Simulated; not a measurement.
# Br6Si2H2, a composed functional: a self-consistent calculation at fixed positions

Program: an electronic-structure code (development build), plane waves with its own PAW datasets. The cell is a known structure type with other elements put in, at an estimated volume. It was generated, and needn't be a real material.

## Input

Lengths are in Å, energies in eV and positions fractional. Keys for the starting density, mixing and convergence are left out.

```yaml
crystal:
  lattice:
    - [6.391149, 0.0, 0.0]
    - [-3.195574, 5.534902, 0.0]
    - [0.0, 0.0, 7.240784]
  atoms:
    - { symbol: Br, position: [0.69166, 0.63432, 0.0] }
    - { symbol: Br, position: [0.05734, 0.69166, 0.5] }
    - { symbol: Br, position: [0.36568, 0.05734, 0.0] }
    - { symbol: Br, position: [0.30834, 0.36568, 0.5] }
    - { symbol: Br, position: [0.94266, 0.30834, 0.0] }
    - { symbol: Br, position: [0.63432, 0.94266, 0.5] }
    - { symbol: Si, position: [0.6667, 0.3333, 0.08] }
    - { symbol: Si, position: [0.3334, 0.6667, 0.58] }
    - { symbol: H, position: [0.6667, 0.3333, 0.231] }
    - { symbol: H, position: [0.3334, 0.6667, 0.731] }
kpoints:
  mp_grid: { grid: [3, 3, 3], shift: [0.0, 0.0, 0.5] }
magnetization:
  spin_polarized: false
scf:
  occupations: { method: fermi_dirac }
  lower_state_search: "off"
hamiltonian:
  pseudopotentials: { kind: paw }
  xc:
    exchange: { pbe: { weight: 1.0, kappa: 0.887, mu: 0.1094 } }
    correlation: pbe
basis:
  ecutwfc: 420
```

## Result

- Free energy: -17591.8091 eV per cell, -1759.1809 eV per atom (its zero depends on the PAW datasets)
- Energy extrapolated to zero smearing: -17591.8091 eV per cell
- Valence electrons: 52
- k-points at the start of the run: 14
- Spin: not polarised

Electrons near each atom are the smooth valence density's integral over a sphere (radii in Å: Br 1.40, Si 1.40, H 0.66). The spheres may overlap, only waves up to 11 Å⁻¹ are summed, and the values aren't ionic charges.

| Atom | Electrons |
|---|---|
| Br 1 | 6.40 |
| Br 2 | 6.40 |
| Br 3 | 6.40 |
| Br 4 | 6.40 |
| Br 5 | 6.40 |
| Br 6 | 6.40 |
| Si 7 | 5.83 |
| Si 8 | 5.83 |
| H 9 | 1.02 |
| H 10 | 1.02 |

Long-wave Fourier components of the smooth valence density, as its integral over the cell times exp(-iG·r), in electrons:

| h k l | d, Å | Re | Im |
|---|---|---|---|
| 0 1 0 | 5.535 | -4.58 | 0.00 |
| 1 0 0 | 5.535 | -4.58 | 0.00 |
| 1 -1 0 | 5.535 | -4.58 | 0.00 |
| 0 1 1 | 4.397 | -3.30 | -8.43 |
| 0 1 -1 | 4.397 | 3.30 | -8.43 |
| 1 0 1 | 4.397 | 3.30 | 8.43 |
| 1 0 -1 | 4.397 | -3.30 | 8.43 |
| 1 -1 1 | 4.397 | -3.30 | -8.43 |
| 1 -1 -1 | 4.397 | 3.30 | -8.43 |
| 0 0 2 | 3.620 | 22.7 | -3.27 |
| 1 1 0 | 3.196 | -4.47 | 0.00 |
| 1 -2 0 | 3.196 | -4.47 | 0.00 |
| 2 -1 0 | 3.196 | -4.47 | 0.00 |
| 0 1 2 | 3.030 | -0.42 | 1.08 |

This state isn't known to be the ground state.
